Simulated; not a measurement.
# Ag12Dy, PBE: a self-consistent calculation at fixed positions

Program: an electronic-structure code (development build), plane waves with its own PAW datasets. The cell is a slab in vacuum. It was generated, and needn't be a real material.

## Input

Lengths are in Å, energies in eV and positions fractional. Keys for the starting density, mixing and convergence are left out.

```yaml
crystal:
  lattice:
    - [7.189962, 0.0, 0.0]
    - [-0.831756, -7.327621, 0.0]
    - [0.0, 0.0, 11.799527]
  atoms:
    - { symbol: Ag, position: [0.281117, 0.494513, 0.17435] }
    - { symbol: Ag, position: [0.179935, 0.844411, 0.294108] }
    - { symbol: Ag, position: [0.546996, 0.73496, 0.189678] }
    - { symbol: Ag, position: [0.615258, 0.388682, 0.012722] }
    - { symbol: Ag, position: [0.297653, 0.170424, 0.358528] }
    - { symbol: Ag, position: [0.750289, 0.733644, 0.370729] }
    - { symbol: Ag, position: [0.429383, 0.076295, 0.170464] }
    - { symbol: Ag, position: [0.909771, 0.596768, 0.16332] }
    - { symbol: Ag, position: [0.559665, 0.985872, 0.337636] }
    - { symbol: Ag, position: [0.649499, 0.353238, 0.250244] }
    - { symbol: Ag, position: [0.989837, 0.413583, 0.391007] }
    - { symbol: Ag, position: [0.188562, 0.819401, 0.046355] }
    - { symbol: Dy, position: [0.897663, 0.076961, 0.1762] }
kpoints:
  mp_grid: { grid: [3, 3, 1], shift: [0.0, 0.0, 0.0] }
magnetization:
  spin_polarized: false
scf:
  occupations: { method: fermi_dirac }
  lower_state_search: "off"
hamiltonian:
  pseudopotentials: { kind: paw }
  xc: pbe
basis:
  ecutwfc: 420
```

## Result

- Free energy: -101680.6157 eV per cell, -7821.5858 eV per atom (its zero depends on the PAW datasets)
- Energy extrapolated to zero smearing: -101680.1307 eV per cell
- Valence electrons: 248
- k-points at the start of the run: 5
- Spin: not polarised

Electrons near each atom are the smooth valence density's integral over a sphere (radii in Å: Ag 1.40, Dy 1.40). The spheres may overlap, only waves up to 11 Å⁻¹ are summed, and the values aren't ionic charges.

| Atom | Electrons |
|---|---|
| Ag 1 | 18.01 |
| Ag 2 | 18.06 |
| Ag 3 | 18.22 |
| Ag 4 | 17.85 |
| Ag 5 | 18.16 |
| Ag 6 | 18.07 |
| Ag 7 | 18.35 |
| Ag 8 | 18.03 |
| Ag 9 | 18.49 |
| Ag 10 | 18.11 |
| Ag 11 | 17.86 |
| Ag 12 | 17.93 |
| Dy 13 | 17.78 |

Long-wave Fourier components of the smooth valence density, as its integral over the cell times exp(-iG·r), in electrons:

| h k l | d, Å | Re | Im |
|---|---|---|---|
| 0 0 1 | 11.800 | 24.9 | -181 |
| 0 1 0 | 7.328 | 0.16 | 10.2 |
| 1 0 0 | 7.144 | -20.2 | 2.53 |
| 0 1 1 | 6.225 | -2.43 | -1.05 |
| 0 1 -1 | 6.225 | -21.4 | 16.2 |
| 1 0 1 | 6.111 | -10.1 | 10.6 |
| 1 0 -1 | 6.111 | -13.1 | -21.0 |
| 0 0 2 | 5.900 | -58.7 | -6.38 |
| 1 -1 0 | 5.431 | -22.7 | -39.1 |
| 1 -1 1 | 4.933 | -22.2 | -4.00 |
| 1 -1 -1 | 4.933 | 9.69 | -34.4 |
| 1 1 0 | 4.849 | -13.1 | -9.40 |
| 0 1 2 | 4.595 | -5.02 | 8.03 |
| 0 1 -2 | 4.595 | -25.8 | -15.5 |

This state isn't known to be the ground state.
